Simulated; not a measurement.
# S4Ni2Mn2, r2SCAN: a self-consistent calculation at fixed positions

Program: an electronic-structure code (development build), plane waves with its own PAW datasets. The cell is a known structure type with other elements put in, at an estimated volume. It was generated, and needn't be a real material.

## Input

Lengths are in Å, energies in eV and positions fractional. Keys for the starting density, mixing and convergence are left out.

```yaml
crystal:
  lattice:
    - [3.78791919, 3.77990047, 0.0]
    - [3.78791919, -3.77990047, 0.0]
    - [3.64676016, 0.0, -4.59777168]
  atoms:
    - { symbol: S, position: [0.998, 0.68, 0.773] }
    - { symbol: S, position: [0.68, 0.998, 0.273] }
    - { symbol: Ni, position: [0.6173, 0.3747, 0.989] }
    - { symbol: Ni, position: [0.3747, 0.6173, 0.489] }
    - { symbol: S, position: [0.511, 0.275, 0.713] }
    - { symbol: S, position: [0.275, 0.511, 0.213] }
    - { symbol: Mn, position: [0.0947, 0.9053, 0.0] }
    - { symbol: Mn, position: [0.9053, 0.0947, 0.5] }
kpoints:
  mp_grid: { grid: [4, 4, 4], shift: [0.0, 0.0, 0.5] }
magnetization:
  spin_polarized: true
scf:
  occupations: { method: fermi_dirac }
hamiltonian:
  pseudopotentials: { kind: paw }
  xc: r2scan
basis:
  ecutwfc: 500
```

## Result

- Free energy: -23126.7910 eV per cell, -2890.8489 eV per atom (its zero depends on the PAW datasets)
- Energy extrapolated to zero smearing: -23126.7405 eV per cell
- Valence electrons: 90
- k-points at the start of the run: 20
- Spin: collinear
- Total spin moment of the cell: about 6.0 μB

Electrons near each atom are the smooth valence density's integral over a sphere (radii in Å: S 1.32, Ni 1.38, Mn 1.40). The spheres may overlap, only waves up to 11 Å⁻¹ are summed, and the values aren't ionic charges. The spin moments are the program's own, from other spheres that don't overlap.

| Atom | Electrons | Spin moment, μB |
|---|---|---|
| S 1 | 5.78 | -0.10 |
| S 2 | 5.78 | -0.10 |
| Ni 3 | 18.37 | -0.92 |
| Ni 4 | 18.37 | -0.92 |
| S 5 | 5.70 | -0.11 |
| S 6 | 5.70 | -0.11 |
| Mn 7 | 14.33 | 3.81 |
| Mn 8 | 14.33 | 3.81 |

Long-wave Fourier components of the smooth valence density, as its integral over the cell times exp(-iG·r), in electrons:

| h k l | d, Å | Re | Im |
|---|---|---|---|
| 0 1 0 | 4.668 | -4.61 | -0.56 |
| 1 0 0 | 4.668 | -4.61 | -0.56 |
| 0 1 1 | 4.581 | 0.95 | -8.56 |
| 1 0 1 | 4.581 | -0.95 | 8.56 |
| 1 -1 0 | 3.780 | 7.64 | 0.00 |
| 1 1 0 | 2.968 | 46.4 | 11.1 |
| 1 -1 1 | 2.920 | 11.3 | -45.1 |
| 1 -1 -1 | 2.920 | -11.3 | -45.1 |
| 1 1 2 | 2.880 | 48.3 | -4.65 |
| 0 1 -1 | 2.685 | -1.86 | -4.84 |
| 1 0 -1 | 2.685 | 1.86 | 4.84 |
| 0 2 1 | 2.675 | -1.84 | 35.3 |
| 2 0 1 | 2.675 | 1.84 | -35.3 |
| 0 1 2 | 2.635 | -2.68 | -1.74 |

This state isn't known to be the ground state.
